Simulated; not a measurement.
# ThRu2, a composed functional: a self-consistent calculation at fixed positions

Program: an electronic-structure code (development build), plane waves with its own PAW datasets. The cell is a known structure type with other elements put in, at an estimated volume. It was generated, and needn't be a real material.

## Input

Lengths are in Å, energies in eV and positions fractional. Keys for the starting density, mixing and convergence are left out.

```yaml
crystal:
  lattice:
    - [0.0, 4.11223493, 0.0]
    - [4.11223493, 0.0, 0.0]
    - [2.05611746, 2.05611746, -4.99818321]
  atoms:
    - { symbol: Th, position: [0.0, 0.0, 0.0] }
    - { symbol: Ru, position: [0.75, 0.25, 0.5] }
    - { symbol: Ru, position: [0.25, 0.75, 0.5] }
kpoints:
  mp_grid: { grid: [5, 5, 4], shift: [0.0, 0.0, 0.5] }
magnetization:
  spin_polarized: false
scf:
  occupations: { method: fermi_dirac }
  lower_state_search: "off"
hamiltonian:
  pseudopotentials: { kind: paw }
  xc: { exchange: { rpbe: 0.56, rpw86: 0.44 }, correlation: lda }
basis:
  ecutwfc: 420
```

## Result

- Free energy: -25293.5539 eV per cell, -8431.1846 eV per atom (its zero depends on the PAW datasets)
- Energy extrapolated to zero smearing: -25293.4448 eV per cell
- Valence electrons: 44
- k-points at the start of the run: 30
- Spin: not polarised

Electrons near each atom are the smooth valence density's integral over a sphere (radii in Å: Th 1.40, Ru 1.40). The spheres may overlap, only waves up to 11 Å⁻¹ are summed, and the values aren't ionic charges.

| Atom | Electrons |
|---|---|
| Th 1 | 8.48 |
| Ru 2 | 14.89 |
| Ru 3 | 14.89 |

Long-wave Fourier components of the smooth valence density, as its integral over the cell times exp(-iG·r), in electrons:

| h k l | d, Å | Re | Im |
|---|---|---|---|
| 0 0 1 | 4.998 | -19.0 | 0.00 |
| 0 1 0 | 3.803 | 5.68 | 0.00 |
| 0 1 1 | 3.803 | 5.68 | 0.00 |
| 1 0 0 | 3.803 | 5.68 | 0.00 |
| 1 0 1 | 3.803 | 5.68 | 0.00 |
| 1 1 1 | 2.908 | -15.2 | 0.00 |
| 1 -1 0 | 2.908 | -15.2 | 0.00 |
| 0 1 2 | 2.589 | 2.72 | 0.00 |
| 0 1 -1 | 2.589 | 2.71 | 0.00 |
| 1 0 2 | 2.589 | 2.72 | 0.00 |
| 1 0 -1 | 2.589 | 2.71 | 0.00 |
| 1 1 0 | 2.513 | 18.6 | 0.00 |
| 1 1 2 | 2.513 | 18.6 | 0.00 |
| 1 -1 1 | 2.513 | 18.6 | 0.00 |

This state isn't known to be the ground state.
